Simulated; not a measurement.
# Nb2Cs4Se8Ag2, r2SCAN: a self-consistent calculation at fixed positions

Program: an electronic-structure code (development build), plane waves with its own PAW datasets. The cell matches entry 1509286 of the Crystallography Open Database, at 0.980 times its volume per atom.

## Input

Lengths are in Å, energies in eV and positions fractional. Keys for the starting density, mixing and convergence are left out.

```yaml
crystal:
  lattice:
    - [0.0, 7.18814911, 12.54064568]
    - [3.03458792, 0.0, 12.54064568]
    - [3.03458792, 7.18814911, 0.0]
  atoms:
    - { symbol: Nb, position: [0.625, 0.625, 0.625] }
    - { symbol: Nb, position: [0.375, 0.375, 0.375] }
    - { symbol: Cs, position: [0.1951, 0.1951, 0.5549] }
    - { symbol: Cs, position: [0.5549, 0.5549, 0.1951] }
    - { symbol: Cs, position: [0.8049, 0.8049, 0.4451] }
    - { symbol: Cs, position: [0.4451, 0.4451, 0.8049] }
    - { symbol: Se, position: [0.8025, 0.5593, 0.2507] }
    - { symbol: Se, position: [0.5593, 0.8025, 0.8875] }
    - { symbol: Se, position: [0.8875, 0.2507, 0.5593] }
    - { symbol: Se, position: [0.2507, 0.8875, 0.8025] }
    - { symbol: Se, position: [0.1975, 0.4407, 0.7493] }
    - { symbol: Se, position: [0.4407, 0.1975, 0.1125] }
    - { symbol: Se, position: [0.1125, 0.7493, 0.4407] }
    - { symbol: Se, position: [0.7493, 0.1125, 0.1975] }
    - { symbol: Ag, position: [0.125, 0.125, 0.125] }
    - { symbol: Ag, position: [0.875, 0.875, 0.875] }
kpoints:
  mp_grid: { grid: [4, 4, 4], shift: [0.5, 0.5, 0.0] }
magnetization:
  spin_polarized: false
scf:
  occupations: { method: fermi_dirac }
  lower_state_search: "off"
hamiltonian:
  pseudopotentials: { kind: paw }
  xc: r2scan
basis:
  ecutwfc: 500
```

## Result

- Free energy: -90922.0692 eV per cell, -5682.6293 eV per atom (its zero depends on the PAW datasets)
- Energy extrapolated to zero smearing: -90922.0691 eV per cell
- Valence electrons: 228
- k-points at the start of the run: 15
- Spin: not polarised

Electrons near each atom are the smooth valence density's integral over a sphere (radii in Å: Nb 1.40, Cs 1.40, Se 1.40, Ag 1.40). The spheres may overlap, only waves up to 11 Å⁻¹ are summed, and the values aren't ionic charges.

| Atom | Electrons |
|---|---|
| Nb 1 | 11.50 |
| Nb 2 | 11.50 |
| Cs 3 | 6.69 |
| Cs 4 | 6.69 |
| Cs 5 | 6.69 |
| Cs 6 | 6.69 |
| Se 7 | 15.15 |
| Se 8 | 15.15 |
| Se 9 | 15.15 |
| Se 10 | 15.15 |
| Se 11 | 15.15 |
| Se 12 | 15.15 |
| Se 13 | 15.15 |
| Se 14 | 15.15 |
| Ag 15 | 18.16 |
| Ag 16 | 18.16 |

Long-wave Fourier components of the smooth valence density, as its integral over the cell times exp(-iG·r), in electrons:

| h k l | d, Å | Re | Im |
|---|---|---|---|
| 2 2 0 | 6.270 | -70.1 | 0.00 |
| 0 1 -1 | 6.236 | 68.0 | 0.00 |
| 2 1 1 | 6.236 | -68.0 | 0.00 |
| 1 0 0 | 5.457 | 5.65 | 0.00 |
| 0 0 1 | 5.457 | 5.65 | 0.00 |
| 0 1 0 | 5.457 | 5.65 | 0.00 |
| 1 1 1 | 5.457 | -5.65 | 0.00 |
| 1 1 -1 | 4.648 | -19.9 | 0.00 |
| 2 1 0 | 4.648 | 19.9 | 0.00 |
| 1 2 0 | 4.648 | 19.9 | 0.00 |
| 2 2 1 | 4.648 | 19.9 | 0.00 |
| 2 2 -1 | 3.734 | -40.1 | 0.00 |
| 3 2 0 | 3.734 | -40.1 | 0.00 |
| 2 3 0 | 3.734 | -40.1 | 0.00 |

This state isn't known to be the ground state.
